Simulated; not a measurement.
# Pr2O2Br2, PBE: a self-consistent calculation at fixed positions

Program: an electronic-structure code (development build), plane waves with its own PAW datasets. The cell matches entry 2232654 of the Crystallography Open Database, at 0.993 times its volume per atom.

## Input

Lengths are in Å, energies in eV and positions fractional. Keys for the starting density, mixing and convergence are left out.

```yaml
crystal:
  lattice:
    - [4.058151, 0.0, 0.0]
    - [0.0, 4.058151, 0.0]
    - [0.0, 0.0, 7.45047]
  atoms:
    - { symbol: Pr, position: [0.25, 0.25, 0.15763], spin: 2, spin_axis: [1.0, 0.0, 0.0] }
    - { symbol: Pr, position: [0.75, 0.75, 0.84237], spin: 2, spin_axis: [-0.5, 0.86602, 0.0] }
    - { symbol: O, position: [0.75, 0.25, 0.0] }
    - { symbol: O, position: [0.25, 0.75, 0.0] }
    - { symbol: Br, position: [0.25, 0.25, 0.64087] }
    - { symbol: Br, position: [0.75, 0.75, 0.35913] }
kpoints:
  mp_grid: { grid: [5, 5, 3], shift: [0.0, 0.0, 0.5] }
magnetization:
  noncollinear: true
  spin_orbit: false
scf:
  occupations: { method: fermi_dirac, width: 0.0137 }
hamiltonian:
  pseudopotentials: { kind: paw }
  xc: pbe
basis:
  ecutwfc: 420
```

## Result

- Free energy: -20582.4535 eV per cell, -3430.4089 eV per atom (its zero depends on the PAW datasets)
- Energy extrapolated to zero smearing: -20582.4528 eV per cell
- Valence electrons: 52
- k-points at the start of the run: 12
- Spin: spinor wavefunctions
- Total spin moment of the cell: about (2.0, 3.5, 0.0) μB

Electrons near each atom are the smooth valence density's integral over a sphere (radii in Å: Pr 1.40, O 0.95, Br 1.40). The spheres may overlap, only waves up to 11 Å⁻¹ are summed, and the values aren't ionic charges. The spin moments are the program's own, under a smooth weight round each atom that overlaps its neighbours', so an atom can show some of a neighbour's spin and they needn't add up to the total.

| Atom | Electrons | Spin moment (x, y, z), μB |
|---|---|---|
| Pr 1 | 10.47 | 0.93, 1.61, 0.00 |
| Pr 2 | 10.47 | 0.93, 1.61, 0.00 |
| O 3 | 5.71 | 0.01, 0.02, 0.00 |
| O 4 | 5.71 | 0.01, 0.02, 0.00 |
| Br 5 | 6.12 | -0.01, -0.01, 0.00 |
| Br 6 | 6.12 | -0.01, -0.01, 0.00 |

Long-wave Fourier components of the smooth valence density, as its integral over the cell times exp(-iG·r), in electrons:

| h k l | d, Å | Re | Im |
|---|---|---|---|
| 0 0 1 | 7.450 | 15.9 | 0.00 |
| 0 0 2 | 3.725 | 2.82 | 0.00 |
| 0 1 1 | 3.564 | -5.73 | 0.00 |
| 0 1 -1 | 3.564 | 5.73 | 0.00 |
| 1 0 1 | 3.564 | -5.73 | 0.00 |
| 1 0 -1 | 3.564 | 5.73 | 0.00 |
| 1 1 0 | 2.869 | -7.04 | 0.00 |
| 1 -1 0 | 2.869 | 7.04 | 0.00 |
| 0 1 2 | 2.744 | -13.8 | 0.00 |
| 0 1 -2 | 2.744 | 13.8 | 0.00 |
| 1 0 2 | 2.744 | -13.8 | 0.00 |
| 1 0 -2 | 2.744 | 13.8 | 0.00 |
| 1 1 1 | 2.678 | 6.02 | 0.00 |
| 1 1 -1 | 2.678 | 6.02 | 0.00 |

This state isn't known to be the ground state. An open f shell has many self-consistent states, and a run often ends in a higher one.
